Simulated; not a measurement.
# SnNi2Tm, ωPBEh: a self-consistent calculation at fixed positions

Program: an electronic-structure code (development build), plane waves with its own PAW datasets. The cell is a known structure type with other elements put in, at an estimated volume. It was generated, and needn't be a real material.

## Input

Lengths are in Å, energies in eV and positions fractional. Keys for the starting density, mixing and convergence are left out.

```yaml
crystal:
  lattice:
    - [0.0, 3.24461806, 3.24461806]
    - [3.24461806, 0.0, 3.24461806]
    - [3.24461806, 3.24461806, 0.0]
  atoms:
    - { symbol: Sn, position: [0.5, 0.5, 0.5] }
    - { symbol: Ni, position: [0.25, 0.25, 0.25], spin: 2.0 }
    - { symbol: Ni, position: [0.75, 0.75, 0.75], spin: -2.0 }
    - { symbol: Tm, position: [0.0, 0.0, 0.0], spin: 2.0 }
kpoints:
  mp_grid: { grid: [5, 5, 5], shift: [0, 0, 0] }
magnetization:
  spin_polarized: true
scf:
  occupations: { method: fermi_dirac }
hamiltonian:
  pseudopotentials: { kind: paw }
  xc: wpbeh
basis:
  ecutwfc: 420
```

## Result

- Free energy: -30606.0622 eV per cell, -7651.5156 eV per atom (its zero depends on the PAW datasets)
- Energy extrapolated to zero smearing: -30606.0489 eV per cell
- Valence electrons: 73
- k-points at the start of the run: 10
- Spin: collinear
- Total spin moment of the cell: about 3.3 μB

Electrons near each atom are the smooth valence density's integral over a sphere (radii in Å: Sn 1.40, Ni 1.38, Tm 1.40). The spheres may overlap, only waves up to 11 Å⁻¹ are summed, and the values aren't ionic charges. The spin moments are the program's own, from other spheres that don't overlap.

| Atom | Electrons | Spin moment, μB |
|---|---|---|
| Sn 1 | 12.41 | 0.04 |
| Ni 2 | 17.55 | 0.75 |
| Ni 3 | 17.55 | 0.75 |
| Tm 4 | 20.79 | 1.94 |

Long-wave Fourier components of the smooth valence density, as its integral over the cell times exp(-iG·r), in electrons:

| h k l | d, Å | Re | Im |
|---|---|---|---|
| 0 0 1 | 3.747 | 7.82 | 0.00 |
| 0 1 0 | 3.747 | 7.82 | 0.00 |
| 1 0 0 | 3.747 | 7.82 | 0.00 |
| 1 1 1 | 3.747 | 7.82 | 0.00 |
| 0 1 1 | 3.245 | -3.36 | 0.00 |
| 1 0 1 | 3.245 | -3.35 | 0.00 |
| 1 1 0 | 3.245 | -3.30 | 0.00 |
| 0 1 -1 | 2.294 | 42.3 | 0.00 |
| 1 0 -1 | 2.294 | 42.3 | 0.00 |
| 1 1 2 | 2.294 | 42.4 | 0.00 |
| 1 -1 0 | 2.294 | 42.4 | 0.00 |
| 1 2 1 | 2.294 | 42.3 | 0.00 |
| 2 1 1 | 2.294 | 42.3 | 0.00 |
| 0 1 2 | 1.957 | 6.12 | 0.00 |

This state isn't known to be the ground state. A hybrid can settle in a wrong state on a partly filled d or f shell, so these values are doubtful.
